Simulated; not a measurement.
# Si2Rh4Sc2, PBE: a self-consistent calculation at fixed positions

Program: an electronic-structure code (development build), plane waves with its own PAW datasets. The cell is disordered. It was generated, and needn't be a real material.

## Input

Lengths are in Å, energies in eV and positions fractional. Keys for the starting density, mixing and convergence are left out.

```yaml
crystal:
  lattice:
    - [5.026632, -0.734365, 0.554993]
    - [0.555121, 4.600026, -0.121774]
    - [-0.556779, -0.449083, 5.776961]
  atoms:
    - { symbol: Si, position: [0.61633, 0.239003, 0.929117] }
    - { symbol: Si, position: [0.758241, 0.881814, 0.677189] }
    - { symbol: Rh, position: [0.195834, 0.126243, 0.141409] }
    - { symbol: Rh, position: [0.919965, 0.664107, 0.002206] }
    - { symbol: Sc, position: [0.227697, 0.086662, 0.667424] }
    - { symbol: Sc, position: [0.439309, 0.558876, 0.42431] }
    - { symbol: Rh, position: [0.664502, 0.035456, 0.282205] }
    - { symbol: Rh, position: [0.939546, 0.465701, 0.453494] }
kpoints:
  mp_grid: { grid: [4, 4, 3], shift: [0.5, 0.5, 0.5] }
magnetization:
  spin_polarized: false
scf:
  occupations: { method: fermi_dirac }
  lower_state_search: "off"
hamiltonian:
  pseudopotentials: { kind: paw }
  xc: pbe
basis:
  ecutwfc: 420
```

## Result

- Free energy: -31155.9032 eV per cell, -3894.4879 eV per atom (its zero depends on the PAW datasets)
- Energy extrapolated to zero smearing: -31155.7747 eV per cell
- Valence electrons: 98
- k-points at the start of the run: 24
- Spin: not polarised

Electrons near each atom are the smooth valence density's integral over a sphere (radii in Å: Si 1.40, Rh 1.40, Sc 1.40). The spheres may overlap, only waves up to 11 Å⁻¹ are summed, and the values aren't ionic charges.

| Atom | Electrons |
|---|---|
| Si 1 | 3.66 |
| Si 2 | 3.87 |
| Rh 3 | 16.29 |
| Rh 4 | 16.22 |
| Sc 5 | 9.74 |
| Sc 6 | 9.87 |
| Rh 7 | 16.51 |
| Rh 8 | 16.42 |

Long-wave Fourier components of the smooth valence density, as its integral over the cell times exp(-iG·r), in electrons:

| h k l | d, Å | Re | Im |
|---|---|---|---|
| 0 0 1 | 5.782 | -4.37 | -23.0 |
| 1 0 0 | 5.107 | 14.6 | 3.42 |
| 0 1 0 | 4.603 | 3.83 | -6.02 |
| 1 0 1 | 3.870 | 14.1 | 1.57 |
| 0 1 -1 | 3.819 | 17.1 | 10.8 |
| 1 0 -1 | 3.787 | 2.35 | -4.83 |
| 1 -1 0 | 3.463 | -0.05 | -10.9 |
| 0 1 1 | 3.417 | 4.63 | 0.51 |
| 1 1 0 | 3.377 | -24.6 | -4.09 |
| 1 -1 1 | 3.111 | 20.0 | -11.8 |
| 1 1 -1 | 3.008 | -11.4 | 2.08 |
| 0 0 2 | 2.891 | 7.88 | -0.77 |
| 1 -1 -1 | 2.848 | 1.00 | -19.2 |
| 1 1 1 | 2.833 | -1.55 | 9.87 |

This state isn't known to be the ground state.
